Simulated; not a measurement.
# Cd6Er2, revPBE: a self-consistent calculation at fixed positions

Program: an electronic-structure code (development build), plane waves with its own PAW datasets. The cell is a known structure type with other elements put in, then strained and with its atoms displaced. It was generated, and needn't be a real material.

## Input

Lengths are in Å, energies in eV and positions fractional. Keys for the starting density, mixing and convergence are left out.

```yaml
crystal:
  lattice:
    - [3.664413, 5.522835, 0.031388]
    - [3.693644, -5.542392, 0.037186]
    - [-0.046292, 0.002619, -4.894792]
  atoms:
    - { symbol: Cd, position: [0.831692, 0.179124, 0.749872] }
    - { symbol: Cd, position: [0.171758, 0.830508, 0.241004] }
    - { symbol: Cd, position: [0.308485, 0.126709, 0.739111] }
    - { symbol: Cd, position: [0.701566, 0.884586, 0.246595] }
    - { symbol: Cd, position: [0.122257, 0.312929, 0.241156] }
    - { symbol: Cd, position: [0.889935, 0.70492, 0.732141] }
    - { symbol: Er, position: [0.369178, 0.631763, 0.738963] }
    - { symbol: Er, position: [0.627935, 0.360862, 0.254251] }
kpoints:
  mp_grid: { grid: [3, 3, 4], shift: [0.5, 0.0, 0.5] }
magnetization:
  spin_polarized: false
scf:
  occupations: { method: fermi_dirac }
  lower_state_search: "off"
hamiltonian:
  pseudopotentials: { kind: paw }
  xc: revpbe
basis:
  ecutwfc: 420
```

## Result

- Free energy: -73752.9605 eV per cell, -9219.1201 eV per atom (its zero depends on the PAW datasets)
- Energy extrapolated to zero smearing: -73752.3544 eV per cell
- Valence electrons: 164
- k-points at the start of the run: 18
- Spin: not polarised

Electrons near each atom are the smooth valence density's integral over a sphere (radii in Å: Cd 1.40, Er 1.40). The spheres may overlap, only waves up to 11 Å⁻¹ are summed, and the values aren't ionic charges.

| Atom | Electrons |
|---|---|
| Cd 1 | 18.73 |
| Cd 2 | 18.73 |
| Cd 3 | 18.76 |
| Cd 4 | 18.74 |
| Cd 5 | 18.76 |
| Cd 6 | 18.75 |
| Er 7 | 19.94 |
| Er 8 | 19.94 |

Long-wave Fourier components of the smooth valence density, as the integral over the cell of the density times exp(-iG·r), in electrons:

| h k l | d, Å | Re | Im |
|---|---|---|---|
| 0 1 0 | 6.141 | 4.82 | -1.35 |
| 1 0 0 | 6.112 | 5.42 | -1.08 |
| 1 -1 0 | 5.533 | 4.68 | -0.04 |
| 0 0 1 | 4.894 | -2.58 | -0.13 |
| 0 1 -1 | 3.858 | 6.36 | -0.71 |
| 1 0 -1 | 3.849 | -4.55 | -1.04 |
| 0 1 1 | 3.798 | -4.02 | -1.71 |
| 1 0 1 | 3.792 | 6.64 | -0.29 |
| 1 1 0 | 3.679 | 9.43 | 4.14 |
| 1 -1 1 | 3.667 | -2.91 | 2.69 |
| 1 -1 -1 | 3.664 | 0.93 | 1.64 |
| 1 -2 0 | 3.304 | -5.49 | -3.41 |
| 2 -1 0 | 3.290 | -7.01 | -0.11 |
| 0 2 0 | 3.071 | -39.5 | 3.08 |

This state isn't known to be the ground state. Spin polarisation was switched off, and a magnetic state may lie much lower.
